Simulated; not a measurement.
# Sc2As2O8, r2SCAN: a self-consistent calculation at fixed positions

Program: an electronic-structure code (development build), plane waves with its own PAW datasets. The cell is a known structure type with other elements put in, at an estimated volume. It was generated, and needn't be a real material.

## Input

Lengths are in Å, energies in eV and positions fractional. Keys for the starting density, mixing and convergence are left out.

```yaml
crystal:
  lattice:
    - [-3.323025, 3.323025, 2.928135]
    - [3.323025, -3.323025, 2.928135]
    - [3.323025, 3.323025, -2.928135]
  atoms:
    - { symbol: Sc, position: [0.875, 0.125, 0.75] }
    - { symbol: Sc, position: [0.125, 0.875, 0.25] }
    - { symbol: As, position: [0.625, 0.375, 0.25] }
    - { symbol: As, position: [0.375, 0.625, 0.75] }
    - { symbol: O, position: [0.2767, 0.2067, 0.07] }
    - { symbol: O, position: [0.2067, 0.6367, 0.93] }
    - { symbol: O, position: [0.6367, 0.2067, 0.43] }
    - { symbol: O, position: [0.2067, 0.2767, 0.57] }
    - { symbol: O, position: [0.7233, 0.7933, 0.93] }
    - { symbol: O, position: [0.7933, 0.7233, 0.43] }
    - { symbol: O, position: [0.3633, 0.7933, 0.57] }
    - { symbol: O, position: [0.7933, 0.3633, 0.07] }
kpoints:
  mp_grid: { grid: [4, 4, 4], shift: [0.0, 0.0, 0.0] }
magnetization:
  spin_polarized: false
scf:
  occupations: { method: fermi_dirac, width: 0.0335 }
  lower_state_search: "off"
hamiltonian:
  pseudopotentials: { kind: paw }
  xc: r2scan
total_charge: -1
basis:
  ecutwfc: 500
```

## Result

- Free energy: -18550.6643 eV per cell, -1545.8887 eV per atom (its zero depends on the PAW datasets)
- Energy extrapolated to zero smearing: -18550.6435 eV per cell
- Valence electrons: 101
- k-points at the start of the run: 13
- Spin: not polarised

Electrons near each atom are the smooth valence density's integral over a sphere (radii in Å: Sc 1.40, As 1.40, O 0.95). The spheres may overlap, only waves up to 11 Å⁻¹ are summed, and the values aren't ionic charges.

| Atom | Electrons |
|---|---|
| Sc 1 | 9.86 |
| Sc 2 | 9.86 |
| As 3 | 19.44 |
| As 4 | 19.44 |
| O 5 | 6.08 |
| O 6 | 6.08 |
| O 7 | 6.08 |
| O 8 | 6.08 |
| O 9 | 6.08 |
| O 10 | 6.08 |
| O 11 | 6.08 |
| O 12 | 6.08 |

Long-wave Fourier components of the smooth valence density, as its integral over the cell times exp(-iG·r), in electrons:

| h k l | d, Å | Re | Im |
|---|---|---|---|
| 0 1 0 | 4.394 | -8.27 | 0.00 |
| 0 1 -1 | 4.394 | 8.27 | 0.00 |
| 1 0 0 | 4.394 | -8.27 | 0.00 |
| 1 0 -1 | 4.394 | -8.27 | 0.00 |
| 1 -1 1 | 3.323 | -41.3 | 0.00 |
| 1 -1 -1 | 3.323 | 41.3 | 0.00 |
| 2 -1 0 | 2.650 | 14.5 | 0.00 |
| 0 1 1 | 2.650 | -14.5 | 0.00 |
| 0 1 -2 | 2.650 | 14.5 | 0.00 |
| 1 0 1 | 2.650 | 14.5 | 0.00 |
| 1 0 -2 | 2.650 | 14.5 | 0.00 |
| 1 -2 0 | 2.650 | 14.5 | 0.00 |
| 1 -2 1 | 2.650 | 14.5 | 0.00 |
| 2 -1 -1 | 2.650 | -14.5 | 0.00 |

This state isn't known to be the ground state.
